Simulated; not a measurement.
# N2F6H6Ir2, r2SCAN: a self-consistent calculation at fixed positions

Program: an electronic-structure code (development build), plane waves with its own PAW datasets. The cell is a known structure type with other elements put in, at an estimated volume. It was generated, and needn't be a real material.

## Input

Lengths are in Å, energies in eV and positions fractional. Keys for the starting density, mixing and convergence are left out.

```yaml
crystal:
  lattice:
    - [-5.3228, 0.0, 0.0]
    - [0.0, -5.3228, 0.0]
    - [0.0, 2.6614, 4.821405]
  atoms:
    - { symbol: "N", position: [0.769, 0.34, 0.18] }
    - { symbol: "N", position: [0.231, 0.84, 0.18] }
    - { symbol: F, position: [0.7237, 0.958, 0.416] }
    - { symbol: F, position: [0.2763, 0.458, 0.416] }
    - { symbol: F, position: [0.5, 0.4076, 0.8152] }
    - { symbol: F, position: [0.5, 0.9076, 0.8152] }
    - { symbol: H, position: [0.717293, 0.545503, 0.270156] }
    - { symbol: H, position: [0.282707, 0.724653, 0.270156] }
    - { symbol: H, position: [0.282707, 0.045503, 0.270156] }
    - { symbol: H, position: [0.717293, 0.224653, 0.270156] }
    - { symbol: Ir, position: [0.7495, 0.1532, 0.8064] }
    - { symbol: Ir, position: [0.2505, 0.6532, 0.8064] }
    - { symbol: H, position: [0.935, 0.367, 0.234] }
    - { symbol: H, position: [0.065, 0.867, 0.234] }
    - { symbol: F, position: [0.0, 0.3878, 0.7756] }
    - { symbol: F, position: [0.0, 0.8878, 0.7756] }
kpoints:
  mp_grid: { grid: [4, 4, 4], shift: [0.5, 0.0, 0.5] }
magnetization:
  spin_polarized: false
scf:
  occupations: { method: fermi_dirac }
  lower_state_search: "off"
hamiltonian:
  pseudopotentials: { kind: paw }
  xc: r2scan
basis:
  ecutwfc: 500
```

## Result

- Free energy: -29615.8916 eV per cell, -1850.9932 eV per atom (its zero depends on the PAW datasets)
- Energy extrapolated to zero smearing: -29615.8874 eV per cell
- Valence electrons: 92
- k-points at the start of the run: 12
- Spin: not polarised

Electrons near each atom are the smooth valence density's integral over a sphere (radii in Å: N 1.02, F 0.96, H 0.66, Ir 1.40). The spheres may overlap, only waves up to 11 Å⁻¹ are summed, and the values aren't ionic charges.

| Atom | Electrons |
|---|---|
| N 1 | 5.95 |
| N 2 | 5.95 |
| F 3 | 6.83 |
| F 4 | 6.83 |
| F 5 | 6.93 |
| F 6 | 6.93 |
| H 7 | 1.00 |
| H 8 | 1.00 |
| H 9 | 1.00 |
| H 10 | 1.00 |
| Ir 11 | 17.50 |
| Ir 12 | 17.50 |
| H 13 | 1.19 |
| H 14 | 1.19 |
| F 15 | 6.92 |
| F 16 | 6.92 |

Long-wave Fourier components of the smooth valence density, as its integral over the cell times exp(-iG·r), in electrons:

| h k l | d, Å | Re | Im |
|---|---|---|---|
| 1 0 0 | 5.323 | -0.41 | 0.00 |
| 0 0 1 | 4.821 | 8.82 | 30.5 |
| 1 0 1 | 3.573 | -0.56 | 0.28 |
| 1 0 -1 | 3.573 | -0.56 | -0.28 |
| 1 1 0 | 3.506 | 23.1 | 18.6 |
| 1 1 -1 | 3.506 | 23.1 | -18.6 |
| 1 -1 0 | 3.506 | -23.1 | 18.6 |
| 1 -1 1 | 3.506 | -23.1 | -18.6 |
| 0 2 -1 | 2.661 | -14.2 | 0.00 |
| 2 0 0 | 2.661 | -14.2 | 0.00 |
| 1 1 1 | 2.444 | 1.23 | 1.96 |
| 1 1 -2 | 2.444 | 1.23 | -1.96 |
| 1 -1 2 | 2.444 | -1.23 | -1.96 |
| 1 -1 -1 | 2.444 | -1.23 | 1.96 |

This state isn't known to be the ground state.
